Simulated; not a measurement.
# TbNi3, a composed functional: a self-consistent calculation at fixed positions

Program: an electronic-structure code (development build), plane waves with its own PAW datasets. The cell is a known structure type with other elements put in, then strained and with its atoms displaced. It was generated, and needn't be a real material.

## Input

Lengths are in Å, energies in eV and positions fractional. Keys for the starting density, mixing and convergence are left out.

```yaml
crystal:
  lattice:
    - [3.840629, 0.088734, -0.035649]
    - [0.088734, 3.817005, 0.097179]
    - [-0.035649, 0.097179, 3.889924]
  atoms:
    - { symbol: Tb, position: [0.019942, 0.993228, 0.042092] }
    - { symbol: Ni, position: [0.979743, 0.48849, 0.479862] }
    - { symbol: Ni, position: [0.50299, 0.985247, 0.479692] }
    - { symbol: Ni, position: [0.539972, 0.511041, 0.96172] }
kpoints:
  mp_grid: { grid: [5, 5, 5], shift: [0.0, 0.5, 0.0] }
magnetization:
  spin_polarized: false
scf:
  occupations: { method: fermi_dirac }
  lower_state_search: "off"
hamiltonian:
  pseudopotentials: { kind: paw }
  xc:
    exchange: { pbe: { weight: 1.0, kappa: 0.927, mu: 0.2776 } }
    correlation: pbesol
basis:
  ecutwfc: 420
```

## Result

- Free energy: -27632.0872 eV per cell, -6908.0218 eV per atom (its zero depends on the PAW datasets)
- Energy extrapolated to zero smearing: -27631.7218 eV per cell
- Valence electrons: 73
- k-points at the start of the run: 63
- Spin: not polarised

Electrons near each atom are the smooth valence density's integral over a sphere (radii in Å: Tb 1.40, Ni 1.38). The spheres may overlap, only waves up to 11 Å⁻¹ are summed, and the values aren't ionic charges.

| Atom | Electrons |
|---|---|
| Tb 1 | 17.31 |
| Ni 2 | 17.72 |
| Ni 3 | 17.69 |
| Ni 4 | 17.66 |

Long-wave Fourier components of the smooth valence density, as its integral over the cell times exp(-iG·r), in electrons:

| h k l | d, Å | Re | Im |
|---|---|---|---|
| 0 0 1 | 3.886 | -1.98 | -3.87 |
| 1 0 0 | 3.837 | -1.10 | 4.24 |
| 0 1 0 | 3.810 | -1.36 | 1.94 |
| 0 1 1 | 2.793 | -2.18 | -4.93 |
| 1 1 0 | 2.770 | -2.59 | -8.61 |
| 1 0 -1 | 2.758 | -0.89 | 5.78 |
| 1 0 1 | 2.703 | -2.69 | -5.75 |
| 0 1 -1 | 2.654 | -2.17 | 6.83 |
| 1 -1 0 | 2.642 | -2.55 | -3.35 |
| 1 1 1 | 2.280 | 42.3 | 2.05 |
| 1 -1 -1 | 2.237 | 41.7 | -7.38 |
| 1 1 -1 | 2.232 | 41.1 | -4.29 |
| 1 -1 1 | 2.136 | 40.5 | -0.65 |
| 0 0 2 | 1.943 | 35.2 | 6.21 |

This state isn't known to be the ground state.
